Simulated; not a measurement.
# TmRe3, PBE: a self-consistent calculation at fixed positions

Program: an electronic-structure code (development build), plane waves with its own PAW datasets. The cell is a known structure type with other elements put in, at an estimated volume. It was generated, and needn't be a real material.

## Input

Lengths are in Å, energies in eV and positions fractional. Keys for the starting density, mixing and convergence are left out.

```yaml
crystal:
  lattice:
    - [3.9691, 0.0, 0.0]
    - [0.0, 3.9691, 0.0]
    - [0.0, 0.0, 3.9691]
  atoms:
    - { symbol: Tm, position: [0.0, 0.0, 0.0] }
    - { symbol: Re, position: [0.0, 0.5, 0.5] }
    - { symbol: Re, position: [0.5, 0.0, 0.5] }
    - { symbol: Re, position: [0.5, 0.5, 0.0] }
kpoints:
  mp_grid: { grid: [5, 5, 5], shift: [0.5, 0.5, 0.5] }
magnetization:
  spin_polarized: false
scf:
  occupations: { method: fermi_dirac }
  lower_state_search: "off"
hamiltonian:
  pseudopotentials: { kind: paw }
  xc: pbe
basis:
  ecutwfc: 420
```

## Result

- Free energy: -45512.7364 eV per cell, -11378.1841 eV per atom (its zero depends on the PAW datasets)
- Energy extrapolated to zero smearing: -45512.5779 eV per cell
- Valence electrons: 68
- k-points at the start of the run: 10
- Spin: not polarised

Electrons near each atom are the smooth valence density's integral over a sphere (radii in Å: Tm 1.40, Re 1.40). The spheres may overlap, only waves up to 11 Å⁻¹ are summed, and the values aren't ionic charges.

| Atom | Electrons |
|---|---|
| Tm 1 | 21.60 |
| Re 2 | 13.86 |
| Re 3 | 13.86 |
| Re 4 | 13.86 |

Long-wave Fourier components of the smooth valence density, as its integral over the cell times exp(-iG·r), in electrons:

| h k l | d, Å | Re | Im |
|---|---|---|---|
| 0 0 1 | 3.969 | 7.70 | 0.00 |
| 0 1 0 | 3.969 | 7.70 | 0.00 |
| 1 0 0 | 3.969 | 7.70 | 0.00 |
| 0 1 1 | 2.807 | 7.50 | 0.00 |
| 0 1 -1 | 2.807 | 7.50 | 0.00 |
| 1 0 1 | 2.807 | 7.50 | 0.00 |
| 1 0 -1 | 2.807 | 7.50 | 0.00 |
| 1 1 0 | 2.807 | 7.50 | 0.00 |
| 1 -1 0 | 2.807 | 7.50 | 0.00 |
| 1 1 1 | 2.292 | 30.2 | 0.00 |
| 1 1 -1 | 2.292 | 30.2 | 0.00 |
| 1 -1 1 | 2.292 | 30.2 | 0.00 |
| 1 -1 -1 | 2.292 | 30.2 | 0.00 |
| 0 0 2 | 1.984 | 24.7 | 0.00 |

This state isn't known to be the ground state.
